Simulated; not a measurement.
# RbBrS2, a composed functional: a self-consistent calculation at fixed positions

Program: an electronic-structure code (development build), plane waves with its own PAW datasets. The cell is a known structure type with other elements put in, at an estimated volume. It was generated, and needn't be a real material.

## Input

Lengths are in Å, energies in eV and positions fractional. Keys for the starting density, mixing and convergence are left out.

```yaml
crystal:
  lattice:
    - [4.176687, 0.0, 0.0]
    - [-2.088344, 3.617129, 0.0]
    - [-2.088344, 1.205713, 7.772439]
  atoms:
    - { symbol: Rb, position: [0.0, 0.0, 0.0] }
    - { symbol: Br, position: [0.5, 0.5, 0.5] }
    - { symbol: S, position: [0.2324, 0.7676, 0.6972] }
    - { symbol: S, position: [0.7676, 0.2324, 0.3028] }
kpoints:
  mp_grid: { grid: [3, 3, 2], shift: [0, 0, 0] }
magnetization:
  spin_polarized: false
scf:
  occupations: { method: fermi_dirac, width: 0.0688 }
hamiltonian:
  pseudopotentials: { kind: paw }
  xc:
    exchange: pbe
    correlation: pbe
    exx: { coeff: 0.417, omega: 0.224 }
basis:
  ecutwfc: 420
```

## Result

The hybrid ran on the mesh above. Its free energy and density were then corrected to a 5×5×3 mesh, by adding the change that a PBE run showed between the two meshes.

- Free energy: -7860.3691 eV per cell, -1965.0923 eV per atom (its zero depends on the PAW datasets)
- Valence electrons: 28
- k-points at the start of the run: 8
- Spin: not polarised

Electrons near each atom are the smooth valence density's integral over a sphere (radii in Å: Rb 1.40, Br 1.40, S 1.32). The spheres may overlap, only waves up to 11 Å⁻¹ are summed, and the values aren't ionic charges.

| Atom | Electrons |
|---|---|
| Rb 1 | 7.47 |
| Br 2 | 5.69 |
| S 3 | 5.00 |
| S 4 | 5.00 |

Long-wave Fourier components of the smooth valence density, as its integral over the cell times exp(-iG·r), in electrons:

| h k l | d, Å | Re | Im |
|---|---|---|---|
| 0 0 1 | 7.772 | -1.86 | 0.00 |
| 0 0 2 | 3.886 | 3.50 | 0.00 |
| 0 1 0 | 3.574 | 2.26 | 0.00 |
| 1 0 0 | 3.574 | 2.26 | 0.00 |
| 1 -1 -1 | 3.574 | 2.26 | 0.00 |
| 1 0 -1 | 3.455 | 2.02 | 0.00 |
| 1 -1 0 | 3.455 | 2.02 | 0.00 |
| 0 1 1 | 3.455 | 2.02 | 0.00 |
| 0 1 -1 | 3.074 | 12.0 | 0.00 |
| 1 0 1 | 3.074 | 12.0 | 0.00 |
| 1 -1 -2 | 3.074 | 12.0 | 0.00 |
| 0 1 2 | 2.858 | 3.87 | 0.00 |
| 1 0 -2 | 2.858 | 3.87 | 0.00 |
| 1 -1 1 | 2.858 | 3.87 | 0.00 |

This state isn't known to be the ground state.
